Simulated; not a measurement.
# F6PdZn, PBE with spin-orbit coupling: a self-consistent calculation at fixed positions

Program: an electronic-structure code (development build), plane waves with its own PAW datasets. The cell is strained, with displaced atoms. It was generated, and needn't be a real material.

## Input

Lengths are in Å, energies in eV and positions fractional. Keys for the starting density, mixing and convergence are left out.

```yaml
crystal:
  lattice:
    - [2.393073, 4.27749, 0.018461]
    - [-2.498293, 4.338238, -0.004157]
    - [0.055925, -2.864296, 4.652802]
  atoms:
    - { symbol: F, position: [0.254186, 0.637173, 0.815723] }
    - { symbol: F, position: [0.977616, 0.207973, 0.783707] }
    - { symbol: F, position: [0.626916, 0.927347, 0.787914] }
    - { symbol: F, position: [0.775772, 0.388128, 0.201447] }
    - { symbol: F, position: [0.028767, 0.795016, 0.238122] }
    - { symbol: F, position: [0.342891, 0.133659, 0.230305] }
    - { symbol: Pd, position: [0.944418, 0.011627, 0.008119], spin: 1, spin_axis: [0.01024, -0.52421, 0.85153] }
    - { symbol: Zn, position: [0.519726, 0.48082, 0.519148] }
kpoints:
  mp_grid: { grid: [5, 5, 4], shift: [0.0, 0.0, 0.0] }
magnetization:
  noncollinear: true
  spin_orbit: true
scf:
  occupations: { method: gaussian, width: 0.0155 }
hamiltonian:
  pseudopotentials: { kind: paw_fr }
  xc: pbe
basis:
  ecutwfc: 420
```

## Result

- Free energy: -15136.1866 eV per cell, -1892.0233 eV per atom (its zero depends on the PAW datasets)
- Energy extrapolated to zero smearing: -15136.1866 eV per cell
- Valence electrons: 72
- k-points at the start of the run: 100
- Spin: spinor wavefunctions, with every site's spin moment under 0.01 μB

Electrons near each atom are the smooth valence density's integral over a sphere (radii in Å: F 0.96, Pd 1.40, Zn 1.40). The spheres may overlap, only waves up to 11 Å⁻¹ are summed, and the values aren't ionic charges.

| Atom | Electrons |
|---|---|
| F 1 | 6.73 |
| F 2 | 6.67 |
| F 3 | 7.00 |
| F 4 | 6.91 |
| F 5 | 6.74 |
| F 6 | 6.71 |
| Pd 7 | 19.93 |
| Zn 8 | 10.89 |

Long-wave Fourier components of the smooth valence density, as its integral over the cell times exp(-iG·r), in electrons:

| h k l | d, Å | Re | Im |
|---|---|---|---|
| 0 0 1 | 4.657 | 13.1 | -0.06 |
| 1 1 -1 | 4.112 | 5.41 | 1.32 |
| 0 1 0 | 4.101 | 8.44 | -3.37 |
| 1 0 0 | 4.040 | 8.64 | 4.61 |
| 1 1 0 | 3.672 | 22.6 | 3.14 |
| 0 1 -1 | 3.671 | 24.3 | 0.06 |
| 1 0 -1 | 3.590 | 21.0 | 6.59 |
| 1 1 -2 | 2.708 | 20.8 | 5.14 |
| 0 1 1 | 2.703 | 14.5 | 0.31 |
| 1 0 1 | 2.700 | 18.1 | -0.61 |
| 1 2 -1 | 2.503 | 0.23 | 6.04 |
| 2 1 -1 | 2.450 | -2.70 | 5.85 |
| 1 -1 0 | 2.445 | 9.48 | 2.11 |
| 0 1 -2 | 2.350 | 1.65 | -2.35 |

This state isn't known to be the ground state.
